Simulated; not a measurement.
# YClSnBaNi2, r2SCAN +U: a self-consistent calculation at fixed positions

Program: an electronic-structure code (development build), plane waves with its own PAW datasets. The cell is a stack of two films. It was generated, and needn't be a real material.

## Input

Lengths are in Å, energies in eV and positions fractional. Keys for the starting density, mixing and convergence are left out.

```yaml
crystal:
  lattice:
    - [4.668982, -0.119587, -0.104991]
    - [2.230925, 4.119877, 0.011688]
    - [-0.195003, 0.137652, 8.57306]
  atoms:
    - { symbol: "Y", position: [0.414872, 0.312396, 0.30245] }
    - { symbol: Cl, position: [0.747211, 0.650797, 0.09504] }
    - { symbol: Sn, position: [0.807281, 0.617813, 0.51019] }
    - { symbol: Ba, position: [0.460685, 0.284653, 0.755427] }
    - { symbol: Ni, position: [0.114873, 0.9735, 0.627612] }
    - { symbol: Ni, position: [0.786827, 0.638433, 0.880514] }
  symmetry: { detect: false, time_reversal: true }
kpoints:
  mp_grid: { grid: [4, 4, 2], shift: [0.0, 0.5, 0.5] }
magnetization:
  spin_polarized: true
scf:
  occupations: { method: fermi_dirac, width: 0.0321 }
  lower_state_search: "off"
hamiltonian:
  pseudopotentials: { kind: paw }
  xc: r2scan
  hubbard:
    projectors: all-electron-ortho-atomic
    sites: [{ species: Ni, l: d, u_eff: 5.76 }]
basis:
  ecutwfc: 500
```

## Result

- Free energy: -28633.9823 eV per cell, -4772.3304 eV per atom (its zero depends on the PAW datasets)
- Energy extrapolated to zero smearing: -28633.9780 eV per cell
- Valence electrons: 78
- k-points at the start of the run: 16
- Spin: collinear
- Total spin moment of the cell: about 2.0 μB

Electrons near each atom are the smooth valence density's integral over a sphere (radii in Å: Y 1.40, Cl 1.28, Sn 1.40, Ba 1.40, Ni 1.38). The spheres may overlap, only waves up to 11 Å⁻¹ are summed, and the values aren't ionic charges. The spin moments are the program's own, from other spheres that don't overlap.

| Atom | Electrons | Spin moment, μB |
|---|---|---|
| Y 1 | 8.67 | 0.26 |
| Cl 2 | 6.60 | 0.01 |
| Sn 3 | 12.34 | -0.01 |
| Ba 4 | 7.48 | 0.07 |
| Ni 5 | 17.25 | 1.10 |
| Ni 6 | 18.17 | 0.03 |

Long-wave Fourier components of the smooth valence density, as its integral over the cell times exp(-iG·r), in electrons:

| h k l | d, Å | Re | Im |
|---|---|---|---|
| 0 0 1 | 8.564 | -9.97 | 20.9 |
| 0 0 2 | 4.282 | 1.71 | -0.93 |
| 0 1 0 | 4.174 | -9.20 | 13.7 |
| 1 0 0 | 4.158 | 7.46 | 14.7 |
| 1 1 0 | 3.987 | -14.7 | -10.6 |
| 1 0 -1 | 3.822 | -4.23 | 2.09 |
| 0 1 1 | 3.797 | -20.4 | 11.4 |
| 0 1 -1 | 3.709 | -2.66 | -1.30 |
| 1 0 1 | 3.663 | -9.79 | 24.3 |
| 1 1 -1 | 3.647 | -22.8 | -1.44 |
| 1 1 1 | 3.582 | -2.30 | 2.78 |
| 1 0 -2 | 3.067 | 26.3 | 23.8 |
| 0 1 2 | 3.034 | -7.19 | -6.55 |
| 1 1 -2 | 2.953 | -1.93 | 8.80 |

This state isn't known to be the ground state.
